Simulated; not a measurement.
# Hg6V4, PBEsol: a self-consistent calculation at fixed positions

Program: an electronic-structure code (development build), plane waves with its own PAW datasets. The cell is a known structure type with other elements put in, at an estimated volume. It was generated, and needn't be a real material.

## Input

Lengths are in Å, energies in eV and positions fractional. Keys for the starting density, mixing and convergence are left out.

```yaml
crystal:
  lattice:
    - [6.181104, 0.0, 0.0]
    - [0.0, 6.181104, 0.0]
    - [0.0, 0.0, 6.181104]
  atoms:
    - { symbol: Hg, position: [0.0, 0.5, 0.5] }
    - { symbol: Hg, position: [0.0, 0.5, 0.0] }
    - { symbol: Hg, position: [0.5, 0.0, 0.5] }
    - { symbol: Hg, position: [0.0, 0.0, 0.5] }
    - { symbol: Hg, position: [0.5, 0.0, 0.0] }
    - { symbol: Hg, position: [0.5, 0.5, 0.0] }
    - { symbol: V, position: [0.25, 0.25, 0.25] }
    - { symbol: V, position: [0.25, 0.75, 0.75] }
    - { symbol: V, position: [0.75, 0.75, 0.25] }
    - { symbol: V, position: [0.75, 0.25, 0.75] }
kpoints:
  mp_grid: { grid: [3, 3, 3], shift: [0.5, 0.5, 0.5] }
magnetization:
  spin_polarized: false
scf:
  occupations: { method: fermi_dirac }
  lower_state_search: "off"
hamiltonian:
  pseudopotentials: { kind: paw }
  xc: pbesol
basis:
  ecutwfc: 420
```

## Result

- Free energy: -93537.8091 eV per cell, -9353.7809 eV per atom (its zero depends on the PAW datasets)
- Energy extrapolated to zero smearing: -93537.4750 eV per cell
- Valence electrons: 172
- k-points at the start of the run: 4
- Spin: not polarised

Electrons near each atom are the smooth valence density's integral over a sphere (radii in Å: Hg 1.40, V 1.40). The spheres may overlap, only waves up to 11 Å⁻¹ are summed, and the values aren't ionic charges.

| Atom | Electrons |
|---|---|
| Hg 1 | 18.76 |
| Hg 2 | 18.76 |
| Hg 3 | 18.76 |
| Hg 4 | 18.76 |
| Hg 5 | 18.76 |
| Hg 6 | 18.76 |
| V 7 | 11.96 |
| V 8 | 11.96 |
| V 9 | 11.96 |
| V 10 | 11.96 |

Long-wave Fourier components of the smooth valence density, as its integral over the cell times exp(-iG·r), in electrons:

| h k l | d, Å | Re | Im |
|---|---|---|---|
| 0 1 1 | 4.371 | -31.5 | 0.00 |
| 0 1 -1 | 4.371 | -31.5 | 0.00 |
| 1 0 1 | 4.371 | -31.5 | 0.00 |
| 1 0 -1 | 4.371 | -31.5 | 0.00 |
| 1 1 0 | 4.371 | -31.5 | 0.00 |
| 1 -1 0 | 4.371 | -31.5 | 0.00 |
| 1 1 1 | 3.569 | 0.00 | 36.8 |
| 1 1 -1 | 3.569 | 0.00 | -36.8 |
| 1 -1 1 | 3.569 | 0.00 | -36.8 |
| 1 -1 -1 | 3.569 | 0.00 | 36.8 |
| 0 0 2 | 3.091 | 42.8 | 0.00 |
| 0 2 0 | 3.091 | 42.8 | 0.00 |
| 2 0 0 | 3.091 | 42.8 | 0.00 |
| 1 1 2 | 2.523 | -20.9 | 0.00 |

This state isn't known to be the ground state.
